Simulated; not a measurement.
# Ag4Tl2, PBE: a self-consistent calculation at fixed positions

Program: an electronic-structure code (development build), plane waves with its own PAW datasets. The cell is a known structure type with other elements put in, at an estimated volume. It was generated, and needn't be a real material.

## Input

Lengths are in Å, energies in eV and positions fractional. Keys for the starting density, mixing and convergence are left out.

```yaml
crystal:
  lattice:
    - [0.0, 4.155504, 4.155504]
    - [4.155504, 0.0, 4.155504]
    - [4.155504, 4.155504, 0.0]
  atoms:
    - { symbol: Ag, position: [0.625, 0.625, 0.625] }
    - { symbol: Ag, position: [0.125, 0.625, 0.625] }
    - { symbol: Ag, position: [0.625, 0.625, 0.125] }
    - { symbol: Ag, position: [0.625, 0.125, 0.625] }
    - { symbol: Tl, position: [0.0, 0.0, 0.0] }
    - { symbol: Tl, position: [0.25, 0.25, 0.25] }
kpoints:
  mp_grid: { grid: [4, 4, 4], shift: [0.0, 0.0, 0.0] }
magnetization:
  spin_polarized: false
scf:
  occupations: { method: fermi_dirac }
  lower_state_search: "off"
hamiltonian:
  pseudopotentials: { kind: paw }
  xc: pbe
basis:
  ecutwfc: 420
```

## Result

- Free energy: -53250.0748 eV per cell, -8875.0125 eV per atom (its zero depends on the PAW datasets)
- Energy extrapolated to zero smearing: -53250.0407 eV per cell
- Valence electrons: 102
- k-points at the start of the run: 8
- Spin: not polarised

Electrons near each atom are the smooth valence density's integral over a sphere (radii in Å: Ag 1.40, Tl 1.40). The spheres may overlap, only waves up to 11 Å⁻¹ are summed, and the values aren't ionic charges.

| Atom | Electrons |
|---|---|
| Ag 1 | 17.95 |
| Ag 2 | 17.95 |
| Ag 3 | 17.95 |
| Ag 4 | 17.95 |
| Tl 5 | 11.16 |
| Tl 6 | 11.16 |

Long-wave Fourier components of the smooth valence density, as its integral over the cell times exp(-iG·r), in electrons:

| h k l | d, Å | Re | Im |
|---|---|---|---|
| 0 0 1 | 4.798 | -12.8 | 12.8 |
| 0 1 0 | 4.798 | -12.8 | 12.8 |
| 1 0 0 | 4.798 | -12.8 | 12.8 |
| 1 1 1 | 4.798 | -12.8 | -12.8 |
| 0 1 -1 | 2.938 | 13.5 | 0.00 |
| 1 0 -1 | 2.938 | 13.5 | 0.00 |
| 1 1 2 | 2.938 | 13.5 | 0.00 |
| 1 2 1 | 2.938 | 13.5 | 0.00 |
| 1 -1 0 | 2.938 | 13.5 | 0.00 |
| 2 1 1 | 2.938 | 13.5 | 0.00 |
| 1 1 -1 | 2.506 | 20.9 | -20.9 |
| 1 2 0 | 2.506 | 20.9 | 20.9 |
| 1 2 2 | 2.506 | 20.9 | -20.9 |
| 2 1 0 | 2.506 | 20.9 | 20.9 |

This state isn't known to be the ground state.
